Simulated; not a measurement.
# CrF6KNa, r2SCAN: a self-consistent calculation at fixed positions

Program: an electronic-structure code (development build), plane waves with its own PAW datasets. The cell is a crystal's, with a point defect. It was generated, and needn't be a real material.

## Input

Lengths are in Å, energies in eV and positions fractional. Keys for the starting density, mixing and convergence are left out.

```yaml
crystal:
  lattice:
    - [-0.005549, 4.209378, 4.120191]
    - [4.161002, 0.017512, 4.09713]
    - [4.174988, 4.200302, 0.003527]
  atoms:
    - { symbol: Cr, position: [0.984561, 0.001559, 0.010164] }
    - { symbol: F, position: [0.766228, 0.240805, 0.222944] }
    - { symbol: F, position: [0.230351, 0.769909, 0.22607] }
    - { symbol: F, position: [0.236206, 0.776334, 0.758222] }
    - { symbol: F, position: [0.76743, 0.231782, 0.773576] }
    - { symbol: F, position: [0.221003, 0.234195, 0.77729] }
    - { symbol: F, position: [0.769237, 0.765772, 0.235258] }
    - { symbol: K, position: [0.756707, 0.747604, 0.747991] }
    - { symbol: Na, position: [0.508833, 0.50333, 0.488422] }
kpoints:
  mp_grid: { grid: [4, 4, 4], shift: [0.0, 0.0, 0.5] }
magnetization:
  spin_polarized: false
scf:
  occupations: { method: gaussian, width: 0.0132 }
  lower_state_search: "off"
hamiltonian:
  pseudopotentials: { kind: paw }
  xc: r2scan
total_charge: -1
basis:
  ecutwfc: 500
```

## Result

- Free energy: -11276.3244 eV per cell, -1252.9249 eV per atom (its zero depends on the PAW datasets)
- Energy extrapolated to zero smearing: -11276.3220 eV per cell
- Valence electrons: 75
- k-points at the start of the run: 32
- Spin: not polarised

Electrons near each atom are the smooth valence density's integral over a sphere (radii in Å: Cr 1.40, F 0.96, K 1.40, Na 1.40). The spheres may overlap, only waves up to 11 Å⁻¹ are summed, and the values aren't ionic charges.

| Atom | Electrons |
|---|---|
| Cr 1 | 14.37 |
| F 2 | 6.77 |
| F 3 | 6.75 |
| F 4 | 6.74 |
| F 5 | 6.76 |
| F 6 | 6.75 |
| F 7 | 6.78 |
| K 8 | 7.82 |
| Na 9 | 8.52 |

Long-wave Fourier components of the smooth valence density, as its integral over the cell times exp(-iG·r), in electrons:

| h k l | d, Å | Re | Im |
|---|---|---|---|
| 1 0 0 | 4.815 | 8.68 | 8.29 |
| 1 1 1 | 4.806 | 8.72 | -6.49 |
| 0 0 1 | 4.801 | 8.71 | 5.55 |
| 0 1 0 | 4.779 | 7.89 | 6.73 |
| 1 0 1 | 4.196 | 25.0 | 1.12 |
| 0 1 1 | 4.171 | 24.7 | -1.21 |
| 1 1 0 | 4.107 | 24.8 | -0.58 |
| 1 1 2 | 2.961 | 10.5 | -1.10 |
| 1 -1 0 | 2.955 | 10.2 | 0.17 |
| 2 1 1 | 2.944 | 10.4 | -0.02 |
| 1 0 -1 | 2.933 | 10.2 | 0.39 |
| 0 1 -1 | 2.926 | 10.2 | -1.70 |
| 1 2 1 | 2.919 | 10.2 | 0.62 |
| 2 1 2 | 2.529 | 1.01 | 4.62 |

This state isn't known to be the ground state.
